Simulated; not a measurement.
# Cs2CrIn, PBE: a self-consistent calculation at fixed positions

Program: an electronic-structure code (development build), plane waves with its own PAW datasets. The cell is a known structure type with other elements put in, then strained and with its atoms displaced. It was generated, and needn't be a real material.

## Input

Lengths are in Å, energies in eV and positions fractional. Keys for the starting density, mixing and convergence are left out.

```yaml
crystal:
  lattice:
    - [-0.010506, 4.068635, 4.085417]
    - [4.087475, -0.008441, 4.083352]
    - [4.087465, 4.066559, -0.00843]
  atoms:
    - { symbol: Cs, position: [0.20333, 0.310013, 0.216357] }
    - { symbol: Cs, position: [0.710264, 0.80871, 0.710441] }
    - { symbol: Cr, position: [0.528769, 0.460254, 0.533589] }
    - { symbol: In, position: [0.03397, 0.008671, 0.954812] }
kpoints:
  mp_grid: { grid: [4, 4, 4], shift: [0.0, 0.0, 0.5] }
magnetization:
  spin_polarized: false
scf:
  occupations: { method: fermi_dirac }
  lower_state_search: "off"
hamiltonian:
  pseudopotentials: { kind: paw }
  xc: pbe
basis:
  ecutwfc: 420
```

## Result

- Free energy: -20310.3636 eV per cell, -5077.5909 eV per atom (its zero depends on the PAW datasets)
- Energy extrapolated to zero smearing: -20310.1608 eV per cell
- Valence electrons: 45
- k-points at the start of the run: 32
- Spin: not polarised

Electrons near each atom are the smooth valence density's integral over a sphere (radii in Å: Cs 1.40, Cr 1.40, In 1.40). The spheres may overlap, only waves up to 11 Å⁻¹ are summed, and the values aren't ionic charges.

| Atom | Electrons |
|---|---|
| Cs 1 | 6.73 |
| Cs 2 | 6.74 |
| Cr 3 | 12.84 |
| In 4 | 11.40 |

Long-wave Fourier components of the smooth valence density, as its integral over the cell times exp(-iG·r), in electrons:

| h k l | d, Å | Re | Im |
|---|---|---|---|
| 1 0 0 | 4.722 | -1.37 | 0.00 |
| 0 1 0 | 4.719 | -1.26 | -3.44 |
| 0 0 1 | 4.719 | -1.90 | 5.28 |
| 1 1 1 | 4.706 | -1.44 | 1.83 |
| 0 1 1 | 4.093 | 10.8 | 3.91 |
| 1 1 0 | 4.089 | 10.7 | -0.76 |
| 1 0 1 | 4.072 | 11.2 | -8.09 |
| 1 0 -1 | 2.896 | 20.9 | -2.97 |
| 1 -1 0 | 2.890 | 19.8 | -1.74 |
| 1 2 1 | 2.889 | 21.6 | -0.60 |
| 0 1 -1 | 2.887 | 19.5 | -1.38 |
| 2 1 1 | 2.883 | 20.7 | -2.23 |
| 1 1 2 | 2.883 | 20.5 | 0.86 |
| 1 -1 -1 | 2.470 | -2.46 | -0.94 |

This state isn't known to be the ground state.
